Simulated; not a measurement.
# As2Mn2O6, r2SCAN: a self-consistent calculation at fixed positions

Program: an electronic-structure code (development build), plane waves with its own PAW datasets. The cell is a crystal's, with a point defect. It was generated, and needn't be a real material.

## Input

Lengths are in Å, energies in eV and positions fractional. Keys for the starting density, mixing and convergence are left out.

```yaml
crystal:
  lattice:
    - [3.357648, 4.357308, 0.000148]
    - [3.368261, -4.365484, -0.013525]
    - [1.063461, -0.008593, -4.679463]
  atoms:
    - { symbol: As, position: [0.77006, 0.770379, 0.401339] }
    - { symbol: As, position: [0.214353, 0.220483, 0.598941] }
    - { symbol: Mn, position: [0.679576, 0.311647, 0.006392] }
    - { symbol: Mn, position: [0.318147, 0.709355, 0.980038] }
    - { symbol: O, position: [0.620926, 0.620577, 0.730624] }
    - { symbol: O, position: [0.997763, 0.995821, 0.511874] }
    - { symbol: O, position: [0.609699, 0.922458, 0.207507] }
    - { symbol: O, position: [0.068796, 0.406237, 0.77939] }
    - { symbol: O, position: [0.386726, 0.059348, 0.7816] }
    - { symbol: O, position: [0.918112, 0.593591, 0.228182] }
kpoints:
  mp_grid: { grid: [4, 4, 4], shift: [0.5, 0.0, 0.5] }
magnetization:
  spin_polarized: false
scf:
  occupations: { method: gaussian, width: 0.0839 }
  lower_state_search: "off"
hamiltonian:
  pseudopotentials: { kind: paw }
  xc: r2scan
total_charge: -1
basis:
  ecutwfc: 500
```

## Result

- Free energy: -20930.6703 eV per cell, -2093.0670 eV per atom (its zero depends on the PAW datasets)
- Energy extrapolated to zero smearing: -20930.6424 eV per cell
- Valence electrons: 97
- k-points at the start of the run: 32
- Spin: not polarised

Electrons near each atom are the smooth valence density's integral over a sphere (radii in Å: As 1.40, Mn 1.40, O 0.95). The spheres may overlap, only waves up to 11 Å⁻¹ are summed, and the values aren't ionic charges.

| Atom | Electrons |
|---|---|
| As 1 | 17.02 |
| As 2 | 16.26 |
| Mn 3 | 14.22 |
| Mn 4 | 14.39 |
| O 5 | 5.86 |
| O 6 | 6.06 |
| O 7 | 5.85 |
| O 8 | 5.79 |
| O 9 | 5.84 |
| O 10 | 5.83 |

Long-wave Fourier components of the smooth valence density, as its integral over the cell times exp(-iG·r), in electrons:

| h k l | d, Å | Re | Im |
|---|---|---|---|
| 0 1 0 | 5.245 | -2.09 | 5.01 |
| 1 0 0 | 5.236 | -3.82 | 4.19 |
| 0 0 1 | 4.677 | 3.42 | 6.91 |
| 1 -1 0 | 4.361 | 6.66 | -0.92 |
| 0 1 1 | 3.854 | 3.13 | -2.65 |
| 1 0 1 | 3.842 | 4.04 | -3.14 |
| 1 1 0 | 3.278 | -11.4 | -8.28 |
| 1 0 -1 | 3.217 | -36.6 | 2.43 |
| 0 1 -1 | 3.214 | -28.4 | 2.64 |
| 1 -1 -1 | 3.195 | -37.8 | -4.41 |
| 1 -1 1 | 3.185 | -40.1 | 2.45 |
| 1 1 1 | 3.020 | 39.7 | 1.90 |
| 1 -2 0 | 2.659 | 19.6 | -0.53 |
| 2 -1 0 | 2.656 | 20.0 | 4.47 |

This state isn't known to be the ground state.
